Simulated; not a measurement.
# Pd2S2Tl, a composed functional: a self-consistent calculation at fixed positions

Program: an electronic-structure code (development build), plane waves with its own PAW datasets. The cell is a known structure type with other elements put in, then strained and with its atoms displaced. It was generated, and needn't be a real material.

## Input

Lengths are in Å, energies in eV and positions fractional. Keys for the starting density, mixing and convergence are left out.

```yaml
crystal:
  lattice:
    - [0.011219, 3.828871, -0.045356]
    - [3.872576, 0.011219, 0.005095]
    - [1.933319, 1.996417, -6.564794]
  atoms:
    - { symbol: Pd, position: [0.733937, 0.240983, 0.497428], spin: 1.0 }
    - { symbol: Pd, position: [0.261955, 0.732186, 0.510797], spin: -1.0 }
    - { symbol: S, position: [0.391291, 0.366457, 0.265997], spin: 0.0 }
    - { symbol: S, position: [0.635482, 0.640222, 0.724325], spin: 0.0 }
    - { symbol: Tl, position: [0.993229, 0.019517, 0.004052], spin: 0.0 }
kpoints:
  mp_grid: { grid: [5, 5, 3], shift: [0, 0, 0] }
magnetization:
  spin_polarized: true
scf:
  occupations: { method: gaussian, width: 0.1389 }
hamiltonian:
  pseudopotentials: { kind: paw }
  xc: { preset: r2scan0, exx: 0.083 }
basis:
  ecutwfc: 500
```

## Result

- Free energy: -27240.3870 eV per cell, -5448.0774 eV per atom (its zero depends on the PAW datasets)
- Energy extrapolated to zero smearing: -27240.3773 eV per cell
- Valence electrons: 61
- k-points at the start of the run: 38
- Spin: collinear, with every site's spin moment under 0.01 μB

Electrons near each atom are the smooth valence density's integral over a sphere (radii in Å: Pd 1.40, S 1.32, Tl 1.40). The spheres may overlap, only waves up to 11 Å⁻¹ are summed, and the values aren't ionic charges.

| Atom | Electrons |
|---|---|
| Pd 1 | 17.53 |
| Pd 2 | 17.54 |
| S 3 | 5.37 |
| S 4 | 5.44 |
| Tl 5 | 11.16 |

Long-wave Fourier components of the smooth valence density, as its integral over the cell times exp(-iG·r), in electrons:

| h k l | d, Å | Re | Im |
|---|---|---|---|
| 0 0 1 | 6.543 | -22.7 | 0.51 |
| 0 1 0 | 3.716 | 3.02 | -1.01 |
| 0 1 1 | 3.711 | 3.25 | -1.27 |
| 1 0 1 | 3.698 | 7.71 | 0.34 |
| 1 0 0 | 3.651 | 0.98 | 0.70 |
| 0 0 2 | 3.272 | 26.5 | -2.03 |
| 1 0 2 | 2.911 | 7.01 | 0.00 |
| 0 1 -1 | 2.900 | 12.2 | -0.66 |
| 0 1 2 | 2.892 | 11.8 | -0.94 |
| 1 0 -1 | 2.844 | 11.1 | 0.07 |
| 1 1 1 | 2.730 | -10.9 | -2.51 |
| 1 -1 0 | 2.715 | -10.9 | 2.26 |
| 1 1 2 | 2.533 | 24.7 | 0.20 |
| 1 -1 1 | 2.524 | 24.4 | -1.11 |

This state isn't known to be the ground state.
